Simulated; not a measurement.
# Os4Th2, PBE: a self-consistent calculation at fixed positions

Program: an electronic-structure code (development build), plane waves with its own PAW datasets. The cell matches entry 1539218 of the Crystallography Open Database, at 1.019 times its volume per atom.

## Input

Lengths are in Å, energies in eV and positions fractional. Keys for the starting density, mixing and convergence are left out.

```yaml
crystal:
  lattice:
    - [0.0, 3.875678, 3.875678]
    - [3.875678, 0.0, 3.875678]
    - [3.875678, 3.875678, 0.0]
  atoms:
    - { symbol: Os, position: [0.625, 0.625, 0.625] }
    - { symbol: Os, position: [0.125, 0.625, 0.625] }
    - { symbol: Os, position: [0.625, 0.625, 0.125] }
    - { symbol: Os, position: [0.625, 0.125, 0.625] }
    - { symbol: Th, position: [0.0, 0.0, 0.0] }
    - { symbol: Th, position: [0.25, 0.25, 0.25] }
kpoints:
  mp_grid: { grid: [4, 4, 4], shift: [0.0, 0.0, 0.0] }
magnetization:
  spin_polarized: false
scf:
  occupations: { method: fermi_dirac, width: 0.0982 }
  lower_state_search: "off"
hamiltonian:
  pseudopotentials: { kind: paw }
  xc: pbe
basis:
  ecutwfc: 420
```

## Result

- Free energy: -72007.0138 eV per cell, -12001.1690 eV per atom (its zero depends on the PAW datasets)
- Energy extrapolated to zero smearing: -72006.9272 eV per cell
- Valence electrons: 88
- k-points at the start of the run: 8
- Spin: not polarised

Electrons near each atom are the smooth valence density's integral over a sphere (radii in Å: Os 1.40, Th 1.40). The spheres may overlap, only waves up to 11 Å⁻¹ are summed, and the values aren't ionic charges.

| Atom | Electrons |
|---|---|
| Os 1 | 14.92 |
| Os 2 | 14.92 |
| Os 3 | 14.92 |
| Os 4 | 14.92 |
| Th 5 | 8.70 |
| Th 6 | 8.70 |

Long-wave Fourier components of the smooth valence density, as its integral over the cell times exp(-iG·r), in electrons:

| h k l | d, Å | Re | Im |
|---|---|---|---|
| 0 0 1 | 4.475 | -10.3 | 10.3 |
| 0 1 0 | 4.475 | -10.3 | 10.3 |
| 1 0 0 | 4.475 | -10.3 | 10.3 |
| 1 1 1 | 4.475 | -10.3 | -10.3 |
| 0 1 -1 | 2.740 | 6.07 | 0.00 |
| 1 0 -1 | 2.740 | 6.07 | 0.00 |
| 1 1 2 | 2.740 | 6.07 | 0.00 |
| 1 2 1 | 2.740 | 6.07 | 0.00 |
| 1 -1 0 | 2.740 | 6.07 | 0.00 |
| 2 1 1 | 2.740 | 6.07 | 0.00 |
| 1 1 -1 | 2.337 | 11.4 | -11.4 |
| 1 2 0 | 2.337 | 11.4 | 11.4 |
| 2 1 0 | 2.337 | 11.4 | 11.4 |
| 2 2 1 | 2.337 | 11.4 | -11.4 |

This state isn't known to be the ground state.
